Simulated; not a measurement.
# ReBr6K2, r2SCAN: a self-consistent calculation at fixed positions

Program: an electronic-structure code (development build), plane waves with its own PAW datasets. The cell is strained, with displaced atoms. It was generated, and needn't be a real material.

## Input

Lengths are in Å, energies in eV and positions fractional. Keys for the starting density, mixing and convergence are left out.

```yaml
crystal:
  lattice:
    - [-0.106591, 5.085172, 5.228116]
    - [5.100216, -0.04777, 5.169294]
    - [5.074856, 5.000991, -0.02241]
  atoms:
    - { symbol: Re, position: [0.031835, 0.018425, 0.005178] }
    - { symbol: Br, position: [0.78212, 0.253617, 0.209841] }
    - { symbol: Br, position: [0.326778, 0.673374, 0.26409] }
    - { symbol: Br, position: [0.253496, 0.788204, 0.770397] }
    - { symbol: Br, position: [0.754969, 0.248523, 0.727311] }
    - { symbol: Br, position: [0.237604, 0.248386, 0.782144] }
    - { symbol: Br, position: [0.7853, 0.751722, 0.254556] }
    - { symbol: K, position: [0.206835, 0.296521, 0.215577] }
    - { symbol: K, position: [0.786961, 0.720339, 0.772146] }
kpoints:
  mp_grid: { grid: [3, 3, 3], shift: [0.5, 0.5, 0.0] }
magnetization:
  spin_polarized: false
scf:
  occupations: { method: fermi_dirac }
  lower_state_search: "off"
hamiltonian:
  pseudopotentials: { kind: paw }
  xc: r2scan
basis:
  ecutwfc: 500
```

## Result

- Free energy: -30730.5946 eV per cell, -3414.5105 eV per atom (its zero depends on the PAW datasets)
- Energy extrapolated to zero smearing: -30730.4301 eV per cell
- Valence electrons: 75
- k-points at the start of the run: 14
- Spin: not polarised

Electrons near each atom are the smooth valence density's integral over a sphere (radii in Å: Re 1.40, Br 1.40, K 1.40). The spheres may overlap, only waves up to 11 Å⁻¹ are summed, and the values aren't ionic charges.

| Atom | Electrons |
|---|---|
| Re 1 | 13.68 |
| Br 2 | 6.30 |
| Br 3 | 6.04 |
| Br 4 | 6.21 |
| Br 5 | 6.04 |
| Br 6 | 6.32 |
| Br 7 | 6.11 |
| K 8 | 7.81 |
| K 9 | 7.79 |

Long-wave Fourier components of the smooth valence density, as the integral over the cell of the density times exp(-iG·r), in electrons:

| h k l | d, Å | Re | Im |
|---|---|---|---|
| 1 0 0 | 6.029 | 16.3 | -1.97 |
| 0 1 0 | 5.940 | 7.69 | -1.91 |
| 0 0 1 | 5.897 | 16.9 | -0.37 |
| 1 1 1 | 5.864 | 10.9 | -4.68 |
| 1 1 0 | 5.209 | 7.60 | -5.14 |
| 0 1 1 | 5.139 | 8.25 | 0.73 |
| 1 0 1 | 5.066 | 9.58 | -3.67 |
| 1 0 -1 | 3.687 | 13.8 | -3.04 |
| 1 -1 0 | 3.655 | 13.8 | 2.68 |
| 2 1 1 | 3.644 | 11.6 | -3.32 |
| 1 2 1 | 3.630 | 13.1 | 0.73 |
| 0 1 -1 | 3.619 | 12.9 | -5.73 |
| 1 1 2 | 3.562 | 12.4 | -4.82 |
| 2 1 0 | 3.156 | 1.92 | -3.81 |

This state isn't known to be the ground state.
